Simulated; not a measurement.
# Na4Mg2Pb2, PBEsol: a self-consistent calculation at fixed positions

Program: an electronic-structure code (development build), plane waves with its own PAW datasets. The cell is strained, with displaced atoms. It was generated, and needn't be a real material.

## Input

Lengths are in Å, energies in eV and positions fractional. Keys for the starting density, mixing and convergence are left out.

```yaml
crystal:
  lattice:
    - [4.952583, -0.013617, 0.057312]
    - [-2.488084, 4.321789, -0.005927]
    - [0.114074, 0.052238, 9.91426]
  atoms:
    - { symbol: Na, position: [0.366906, 0.666492, 0.558525] }
    - { symbol: Na, position: [0.643673, 0.340646, 0.084696] }
    - { symbol: Na, position: [0.336682, 0.684768, 0.91277] }
    - { symbol: Na, position: [0.628144, 0.318057, 0.412089] }
    - { symbol: Mg, position: [0.053442, 0.02645, 0.251822] }
    - { symbol: Mg, position: [0.994988, 0.990793, 0.765325] }
    - { symbol: Pb, position: [0.342517, 0.641382, 0.240394] }
    - { symbol: Pb, position: [0.647737, 0.318241, 0.745373] }
kpoints:
  mp_grid: { grid: [4, 4, 2], shift: [0.0, 0.0, 0.5] }
magnetization:
  spin_polarized: false
scf:
  occupations: { method: gaussian, width: 0.0483 }
  lower_state_search: "off"
hamiltonian:
  pseudopotentials: { kind: paw }
  xc: pbesol
basis:
  ecutwfc: 420
```

## Result

- Free energy: -33237.9777 eV per cell, -4154.7472 eV per atom (its zero depends on the PAW datasets)
- Energy extrapolated to zero smearing: -33237.9744 eV per cell
- Valence electrons: 84
- k-points at the start of the run: 16
- Spin: not polarised

Electrons near each atom are the smooth valence density's integral over a sphere (radii in Å: Na 1.40, Mg 1.40, Pb 1.40). The spheres may overlap, only waves up to 11 Å⁻¹ are summed, and the values aren't ionic charges.

| Atom | Electrons |
|---|---|
| Na 1 | 8.27 |
| Na 2 | 8.31 |
| Na 3 | 8.31 |
| Na 4 | 8.31 |
| Mg 5 | 8.94 |
| Mg 6 | 8.90 |
| Pb 7 | 12.25 |
| Pb 8 | 12.20 |

Long-wave Fourier components of the smooth valence density, as its integral over the cell times exp(-iG·r), in electrons:

| h k l | d, Å | Re | Im |
|---|---|---|---|
| 0 0 1 | 9.912 | 0.63 | -1.32 |
| 0 0 2 | 4.956 | -22.2 | 1.71 |
| 0 1 0 | 4.315 | -8.51 | -2.01 |
| 1 -1 0 | 4.305 | -3.72 | -1.61 |
| 1 0 0 | 4.284 | -14.7 | -3.48 |
| 0 1 1 | 3.972 | 2.61 | 3.84 |
| 1 -1 1 | 3.970 | 3.17 | -2.80 |
| 1 0 1 | 3.969 | -5.46 | 0.67 |
| 0 1 -1 | 3.941 | -1.48 | -1.95 |
| 1 -1 -1 | 3.928 | -4.38 | 1.23 |
| 1 0 -1 | 3.897 | 9.80 | -1.60 |
| 0 0 3 | 3.304 | -5.81 | -0.52 |
| 1 0 2 | 3.282 | -12.3 | 2.60 |
| 1 -1 2 | 3.274 | -13.7 | 1.92 |

This state isn't known to be the ground state.
